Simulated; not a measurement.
# Si4P8, PBEsol: a self-consistent calculation at fixed positions

Program: an electronic-structure code (development build), plane waves with its own PAW datasets. The cell is a known structure type with other elements put in, at an estimated volume. It was generated, and needn't be a real material.

## Input

Lengths are in Å, energies in eV and positions fractional. Keys for the starting density, mixing and convergence are left out.

```yaml
crystal:
  lattice:
    - [3.882636, 4.706764, 0.0]
    - [3.882636, -4.706764, 0.0]
    - [1.100073, 0.0, -6.240918]
  atoms:
    - { symbol: Si, position: [0.03951, 0.96049, 0.5] }
    - { symbol: Si, position: [0.96049, 0.03951, 0.0] }
    - { symbol: Si, position: [0.46338, 0.63518, 0.58431] }
    - { symbol: Si, position: [0.63518, 0.46338, 0.08431] }
    - { symbol: P, position: [0.87837, 0.71741, 0.02861] }
    - { symbol: P, position: [0.71741, 0.87837, 0.52861] }
    - { symbol: P, position: [0.13936, 0.11148, 0.21801] }
    - { symbol: P, position: [0.11148, 0.13936, 0.71801] }
    - { symbol: P, position: [0.43561, 0.51047, 0.88028] }
    - { symbol: P, position: [0.51047, 0.43561, 0.38028] }
    - { symbol: P, position: [0.18405, 0.71497, 0.53926] }
    - { symbol: P, position: [0.71497, 0.18405, 0.03926] }
kpoints:
  mp_grid: { grid: [3, 3, 3], shift: [0.0, 0.0, 0.5] }
magnetization:
  spin_polarized: false
scf:
  occupations: { method: gaussian, width: 0.1382 }
  lower_state_search: "off"
hamiltonian:
  pseudopotentials: { kind: paw }
  xc: pbesol
basis:
  ecutwfc: 420
```

## Result

- Free energy: -8383.1140 eV per cell, -698.5928 eV per atom (its zero depends on the PAW datasets)
- Energy extrapolated to zero smearing: -8383.0780 eV per cell
- Valence electrons: 56
- k-points at the start of the run: 10
- Spin: not polarised

Electrons near each atom are the smooth valence density's integral over a sphere (radii in Å: Si 1.40, P 1.39). The spheres may overlap, only waves up to 11 Å⁻¹ are summed, and the values aren't ionic charges.

| Atom | Electrons |
|---|---|
| Si 1 | 5.57 |
| Si 2 | 5.57 |
| Si 3 | 5.49 |
| Si 4 | 5.49 |
| P 5 | 5.09 |
| P 6 | 5.09 |
| P 7 | 5.14 |
| P 8 | 5.14 |
| P 9 | 5.08 |
| P 10 | 5.08 |
| P 11 | 5.11 |
| P 12 | 5.11 |

Long-wave Fourier components of the smooth valence density, as its integral over the cell times exp(-iG·r), in electrons:

| h k l | d, Å | Re | Im |
|---|---|---|---|
| 0 1 0 | 5.936 | 1.61 | 1.53 |
| 1 0 0 | 5.936 | 1.61 | 1.53 |
| 1 -1 0 | 4.707 | 15.8 | 0.00 |
| 0 1 1 | 4.623 | -4.87 | -7.12 |
| 1 0 1 | 4.623 | 4.87 | 7.12 |
| 0 1 -1 | 4.038 | 1.16 | -5.89 |
| 1 0 -1 | 4.038 | -1.16 | 5.89 |
| 1 1 0 | 3.824 | 11.7 | 0.43 |
| 1 -1 1 | 3.758 | -4.57 | -2.81 |
| 1 -1 -1 | 3.758 | 4.57 | -2.81 |
| 0 0 2 | 3.120 | 7.57 | -3.14 |
| 0 2 0 | 2.968 | 1.60 | -4.04 |
| 2 0 0 | 2.968 | 1.60 | -4.04 |
| 0 1 2 | 2.929 | 1.13 | 2.17 |

This state isn't known to be the ground state.
